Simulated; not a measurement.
# Ti2Cl2F2, PBE: a self-consistent calculation at fixed positions

Program: an electronic-structure code (development build), plane waves with its own PAW datasets. The cell is a known structure type with other elements put in, then strained and with its atoms displaced. It was generated, and needn't be a real material.

## Input

Lengths are in Å, energies in eV and positions fractional. Keys for the starting density, mixing and convergence are left out.

```yaml
crystal:
  lattice:
    - [3.769856, 0.036128, 0.011038]
    - [0.03222, 3.420693, -0.100324]
    - [0.023387, -0.238345, 8.070937]
  atoms:
    - { symbol: Ti, position: [0.95473, 0.482337, 0.123878] }
    - { symbol: Ti, position: [0.474331, 0.055908, 0.898007] }
    - { symbol: Cl, position: [0.040627, 0.006483, 0.313504] }
    - { symbol: Cl, position: [0.540711, 0.525232, 0.686073] }
    - { symbol: F, position: [0.004407, 0.019738, 0.939766] }
    - { symbol: F, position: [0.521947, 0.499328, 0.059296] }
kpoints:
  mp_grid: { grid: [5, 5, 3], shift: [0.5, 0.0, 0.0] }
magnetization:
  spin_polarized: false
scf:
  occupations: { method: fermi_dirac }
  lower_state_search: "off"
hamiltonian:
  pseudopotentials: { kind: paw }
  xc: pbe
basis:
  ecutwfc: 420
```

## Result

- Free energy: -8778.4044 eV per cell, -1463.0674 eV per atom (its zero depends on the PAW datasets)
- Energy extrapolated to zero smearing: -8778.3226 eV per cell
- Valence electrons: 52
- k-points at the start of the run: 38
- Spin: not polarised

Electrons near each atom are the smooth valence density's integral over a sphere (radii in Å: Ti 1.40, Cl 1.28, F 0.96). The spheres may overlap, only waves up to 11 Å⁻¹ are summed, and the values aren't ionic charges.

| Atom | Electrons |
|---|---|
| Ti 1 | 11.92 |
| Ti 2 | 11.72 |
| Cl 3 | 6.33 |
| Cl 4 | 6.26 |
| F 5 | 6.85 |
| F 6 | 6.91 |

Long-wave Fourier components of the smooth valence density, as its integral over the cell times exp(-iG·r), in electrons:

| h k l | d, Å | Re | Im |
|---|---|---|---|
| 0 0 1 | 8.060 | 24.1 | -1.09 |
| 0 0 2 | 4.030 | 4.73 | -0.36 |
| 1 0 0 | 3.769 | -0.14 | 1.69 |
| 1 0 1 | 3.423 | 0.02 | -12.3 |
| 0 1 0 | 3.416 | -0.43 | -3.96 |
| 1 0 -1 | 3.406 | -1.62 | 14.5 |
| 0 1 -1 | 3.214 | -0.21 | -10.3 |
| 0 1 1 | 3.080 | 0.80 | 3.12 |
| 1 0 2 | 2.762 | 2.81 | -1.87 |
| 1 0 -2 | 2.744 | -6.56 | 2.10 |
| 0 0 3 | 2.687 | 2.82 | 1.52 |
| 0 1 -2 | 2.685 | -0.68 | -25.2 |
| 1 1 0 | 2.556 | 2.43 | -4.50 |
| 0 1 2 | 2.533 | 3.66 | 20.9 |

This state isn't known to be the ground state.
